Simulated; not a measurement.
# La4B4P4, r2SCAN: a self-consistent calculation at fixed positions

Program: an electronic-structure code (development build), plane waves with its own PAW datasets. The cell is a known structure type with other elements put in, then strained and with its atoms displaced. It was generated, and needn't be a real material.

## Input

Lengths are in Å, energies in eV and positions fractional. Keys for the starting density, mixing and convergence are left out.

```yaml
crystal:
  lattice:
    - [6.822533, 0.006168, -0.105167]
    - [0.003284, 3.507896, 0.032086]
    - [-0.138227, 0.079202, 8.958877]
  atoms:
    - { symbol: La, position: [0.21131, 0.270284, 0.347297] }
    - { symbol: La, position: [0.276204, 0.778523, 0.848562] }
    - { symbol: La, position: [0.717741, 0.255034, 0.144123] }
    - { symbol: La, position: [0.769346, 0.75192, 0.641204] }
    - { symbol: B, position: [0.088403, 0.24084, 0.037017] }
    - { symbol: B, position: [0.402296, 0.768258, 0.566991] }
    - { symbol: B, position: [0.583295, 0.257122, 0.47606] }
    - { symbol: B, position: [0.917692, 0.734876, 0.962049] }
    - { symbol: P, position: [0.115288, 0.205303, 0.660642] }
    - { symbol: P, position: [0.399562, 0.778875, 0.156087] }
    - { symbol: P, position: [0.596652, 0.239856, 0.839194] }
    - { symbol: P, position: [0.874751, 0.685483, 0.347666] }
kpoints:
  mp_grid: { grid: [3, 5, 2], shift: [0.0, 0.5, 0.5] }
magnetization:
  spin_polarized: false
scf:
  occupations: { method: fermi_dirac }
  lower_state_search: "off"
hamiltonian:
  pseudopotentials: { kind: paw }
  xc: r2scan
basis:
  ecutwfc: 500
```

## Result

- Free energy: -28717.0088 eV per cell, -2393.0841 eV per atom (its zero depends on the PAW datasets)
- Energy extrapolated to zero smearing: -28716.8739 eV per cell
- Valence electrons: 76
- k-points at the start of the run: 15
- Spin: not polarised

Electrons near each atom are the smooth valence density's integral over a sphere (radii in Å: La 1.40, B 1.15, P 1.39). The spheres may overlap, only waves up to 11 Å⁻¹ are summed, and the values aren't ionic charges.

| Atom | Electrons |
|---|---|
| La 1 | 8.43 |
| La 2 | 8.61 |
| La 3 | 8.51 |
| La 4 | 8.52 |
| B 5 | 2.36 |
| B 6 | 2.36 |
| B 7 | 2.36 |
| B 8 | 2.35 |
| P 9 | 4.69 |
| P 10 | 4.63 |
| P 11 | 4.60 |
| P 12 | 4.70 |

Long-wave Fourier components of the smooth valence density, as its integral over the cell times exp(-iG·r), in electrons:

| h k l | d, Å | Re | Im |
|---|---|---|---|
| 0 0 1 | 8.955 | -0.03 | 0.80 |
| 1 0 0 | 6.820 | -0.69 | -0.02 |
| 1 0 -1 | 5.508 | -2.99 | 0.32 |
| 1 0 1 | 5.347 | -1.14 | -1.62 |
| 0 0 2 | 4.477 | -5.61 | -1.34 |
| 1 0 -2 | 3.797 | -12.6 | -0.07 |
| 1 0 2 | 3.691 | 13.3 | 2.93 |
| 0 1 0 | 3.507 | 0.53 | -0.10 |
| 2 0 0 | 3.410 | -13.6 | -1.33 |
| 0 1 1 | 3.286 | -8.23 | 2.02 |
| 0 1 -1 | 3.246 | 10.1 | -2.79 |
| 2 0 -1 | 3.220 | 0.34 | 0.14 |
| 2 0 1 | 3.155 | 1.18 | 0.22 |
| 1 1 0 | 3.122 | -1.12 | -2.00 |

This state isn't known to be the ground state.
